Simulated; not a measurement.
# Pt4Gd2Sn2, PBE: a self-consistent calculation at fixed positions

Program: an electronic-structure code (development build), plane waves with its own PAW datasets. The cell is strained, with displaced atoms. It was generated, and needn't be a real material.

## Input

Lengths are in Å, energies in eV and positions fractional. Keys for the starting density, mixing and convergence are left out.

```yaml
crystal:
  lattice:
    - [2.304897, 4.047895, 0.029712]
    - [-2.348422, 4.073024, -0.01241]
    - [0.084272, 0.019986, 8.833065]
  atoms:
    - { symbol: Pt, position: [0.356406, 0.316018, 0.57961], spin: 0.0 }
    - { symbol: Pt, position: [0.6654, 0.678376, 0.092464], spin: 0.0 }
    - { symbol: Pt, position: [0.335771, 0.325194, 0.914062], spin: 0.0 }
    - { symbol: Pt, position: [0.670246, 0.662016, 0.399858], spin: 0.0 }
    - { symbol: Gd, position: [0.327696, 0.32805, 0.257093], spin: 7.0 }
    - { symbol: Gd, position: [0.669008, 0.648691, 0.745662], spin: -7.0 }
    - { symbol: Sn, position: [0.97739, 0.020405, 0.003807], spin: 0.0 }
    - { symbol: Sn, position: [0.968059, 0.016777, 0.511445], spin: 0.0 }
kpoints:
  mp_grid: { grid: [5, 5, 2], shift: [0.0, 0.5, 0.5] }
magnetization:
  spin_polarized: true
scf:
  occupations: { method: fermi_dirac, width: 0.0222 }
hamiltonian:
  pseudopotentials: { kind: paw }
  xc: pbe
basis:
  ecutwfc: 420
```

## Result

- Free energy: -80812.1560 eV per cell, -10101.5195 eV per atom (its zero depends on the PAW datasets)
- Energy extrapolated to zero smearing: -80812.1542 eV per cell
- Valence electrons: 136
- k-points at the start of the run: 25
- Spin: collinear
- Total spin moment of the cell: about 0.0 μB

Electrons near each atom are the smooth valence density's integral over a sphere (radii in Å: Pt 1.40, Gd 1.40, Sn 1.40). The spheres may overlap, only waves up to 11 Å⁻¹ are summed, and the values aren't ionic charges. The spin moments are the program's own, from other spheres that don't overlap.

| Atom | Electrons | Spin moment, μB |
|---|---|---|
| Pt 1 | 17.08 | 0.00 |
| Pt 2 | 17.02 | 0.00 |
| Pt 3 | 16.98 | 0.00 |
| Pt 4 | 17.03 | 0.00 |
| Gd 5 | 15.79 | 6.93 |
| Gd 6 | 15.72 | -6.95 |
| Sn 7 | 12.32 | 0.00 |
| Sn 8 | 12.38 | 0.00 |

Long-wave Fourier components of the smooth valence density, as the integral over the cell of the density times exp(-iG·r), in electrons:

| h k l | d, Å | Re | Im |
|---|---|---|---|
| 0 0 1 | 8.832 | -1.03 | -1.81 |
| 0 0 2 | 4.416 | 18.3 | -0.49 |
| 1 1 0 | 4.060 | -20.2 | 0.49 |
| 0 1 0 | 4.056 | -18.4 | -4.10 |
| 1 0 0 | 4.018 | -21.2 | 4.57 |
| 0 1 -1 | 3.705 | -3.07 | 0.81 |
| 1 1 1 | 3.696 | -3.23 | 2.07 |
| 1 0 1 | 3.683 | 3.10 | -0.62 |
| 1 1 -1 | 3.683 | 1.42 | -4.93 |
| 0 1 1 | 3.666 | 4.57 | 1.83 |
| 1 0 -1 | 3.632 | -0.28 | -1.01 |
| 0 1 -2 | 3.008 | 17.4 | -0.86 |
| 1 0 2 | 2.999 | 18.0 | -0.34 |
| 1 1 2 | 2.996 | 16.2 | 2.54 |

This state isn't known to be the ground state.
